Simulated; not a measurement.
# AgAl3N, PBE: a self-consistent calculation at fixed positions

Program: an electronic-structure code (development build), plane waves with its own PAW datasets. The cell is a known structure type with other elements put in, at an estimated volume. It was generated, and needn't be a real material.

## Input

Lengths are in Å, energies in eV and positions fractional. Keys for the starting density, mixing and convergence are left out.

```yaml
crystal:
  lattice:
    - [4.187504, 0.0, 0.0]
    - [0.0, 4.187504, 0.0]
    - [0.0, 0.0, 4.187504]
  atoms:
    - { symbol: Ag, position: [0.0, 0.0, 0.0] }
    - { symbol: Al, position: [0.0, 0.5, 0.5] }
    - { symbol: Al, position: [0.5, 0.0, 0.5] }
    - { symbol: Al, position: [0.5, 0.5, 0.0] }
    - { symbol: "N", position: [0.5, 0.5, 0.5] }
kpoints:
  mp_grid: { grid: [4, 4, 4], shift: [0.5, 0.5, 0.5] }
magnetization:
  spin_polarized: false
scf:
  occupations: { method: fermi_dirac }
  lower_state_search: "off"
hamiltonian:
  pseudopotentials: { kind: paw }
  xc: pbe
basis:
  ecutwfc: 420
```

## Result

- Free energy: -9586.7225 eV per cell, -1917.3445 eV per atom (its zero depends on the PAW datasets)
- Energy extrapolated to zero smearing: -9586.6689 eV per cell
- Valence electrons: 33
- k-points at the start of the run: 4
- Spin: not polarised

Electrons near each atom are the smooth valence density's integral over a sphere (radii in Å: Ag 1.40, Al 1.40, N 1.02). The spheres may overlap, only waves up to 11 Å⁻¹ are summed, and the values aren't ionic charges.

| Atom | Electrons |
|---|---|
| Ag 1 | 18.16 |
| Al 2 | 2.18 |
| Al 3 | 2.18 |
| Al 4 | 2.18 |
| N 5 | 4.99 |

Long-wave Fourier components of the smooth valence density, as its integral over the cell times exp(-iG·r), in electrons:

| h k l | d, Å | Re | Im |
|---|---|---|---|
| 0 0 1 | 4.188 | 9.93 | 0.00 |
| 0 1 0 | 4.188 | 9.93 | 0.00 |
| 1 0 0 | 4.188 | 9.93 | 0.00 |
| 0 1 1 | 2.961 | 15.4 | 0.00 |
| 0 1 -1 | 2.961 | 15.4 | 0.00 |
| 1 0 1 | 2.961 | 15.4 | 0.00 |
| 1 0 -1 | 2.961 | 15.4 | 0.00 |
| 1 1 0 | 2.961 | 15.4 | 0.00 |
| 1 -1 0 | 2.961 | 15.4 | 0.00 |
| 1 1 1 | 2.418 | 7.67 | 0.00 |
| 1 1 -1 | 2.418 | 7.67 | 0.00 |
| 1 -1 1 | 2.418 | 7.67 | 0.00 |
| 1 -1 -1 | 2.418 | 7.67 | 0.00 |
| 0 0 2 | 2.094 | 10.8 | 0.00 |

This state isn't known to be the ground state.
